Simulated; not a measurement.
# ErCo5, PBE: a self-consistent calculation at fixed positions

Program: an electronic-structure code (development build), plane waves with its own PAW datasets. The cell matches entry 1524175 of the Crystallography Open Database, at 1.042 times its volume per atom.

## Input

Lengths are in Å, energies in eV and positions fractional. Keys for the starting density, mixing and convergence are left out.

```yaml
crystal:
  lattice:
    - [4.93728787, 0.0, 0.0]
    - [-2.46864394, 4.27581296, 0.0]
    - [0.0, 0.0, 4.05729488]
  atoms:
    - { symbol: Er, position: [0.0, 0.0, 0.0], spin: 3.0 }
    - { symbol: Co, position: [0.5, 0.0, 0.5], spin: -3.0 }
    - { symbol: Co, position: [0.5, 0.5, 0.5], spin: 3.0 }
    - { symbol: Co, position: [0.0, 0.5, 0.5], spin: -3.0 }
    - { symbol: Co, position: [0.3333, 0.6667, 0.0], spin: 3.0 }
    - { symbol: Co, position: [0.6666, 0.3333, 0.0], spin: -3.0 }
kpoints:
  mp_grid: { grid: [4, 4, 5], shift: [0.0, 0.0, 0.0] }
magnetization:
  spin_polarized: true
scf:
  occupations: { method: fermi_dirac }
hamiltonian:
  pseudopotentials: { kind: paw }
  xc: pbe
basis:
  ecutwfc: 420
```

## Result

- Free energy: -37718.5539 eV per cell, -6286.4257 eV per atom (its zero depends on the PAW datasets)
- Energy extrapolated to zero smearing: -37718.3770 eV per cell
- Valence electrons: 107
- k-points at the start of the run: 42 (the crystal's symmetry wasn't imposed)
- Spin: collinear
- Total spin moment of the cell: about -10.1 μB

Electrons near each atom are the smooth valence density's integral over a sphere (radii in Å: Er 1.40, Co 1.39). The spheres may overlap, only waves up to 11 Å⁻¹ are summed, and the values aren't ionic charges. The spin moments are the program's own, from other spheres that don't overlap.

| Atom | Electrons | Spin moment, μB |
|---|---|---|
| Er 1 | 19.92 | -2.53 |
| Co 2 | 16.88 | -1.65 |
| Co 3 | 16.88 | -1.65 |
| Co 4 | 16.88 | -1.65 |
| Co 5 | 16.81 | -1.63 |
| Co 6 | 16.81 | -1.63 |

Long-wave Fourier components of the smooth valence density, as its integral over the cell times exp(-iG·r), in electrons:

| h k l | d, Å | Re | Im |
|---|---|---|---|
| 1 -1 0 | 4.276 | -11.6 | 0.00 |
| 1 0 0 | 4.276 | -11.6 | 0.00 |
| 0 1 0 | 4.276 | -11.6 | 0.00 |
| 0 0 1 | 4.057 | 2.80 | 0.00 |
| 1 -1 1 | 2.943 | 14.3 | 0.00 |
| 1 -1 -1 | 2.943 | 14.3 | 0.00 |
| 1 0 1 | 2.943 | 14.3 | 0.00 |
| 1 0 -1 | 2.943 | 14.3 | 0.00 |
| 0 1 1 | 2.943 | 14.3 | 0.00 |
| 0 1 -1 | 2.943 | 14.3 | 0.00 |
| 2 -1 0 | 2.469 | 23.7 | 0.01 |
| 1 -2 0 | 2.469 | 23.7 | 0.01 |
| 1 1 0 | 2.469 | 23.7 | 0.01 |
| 2 -2 0 | 2.138 | 31.0 | -0.01 |

This state isn't known to be the ground state. An open f shell has many self-consistent states, and a run often ends in a higher one.
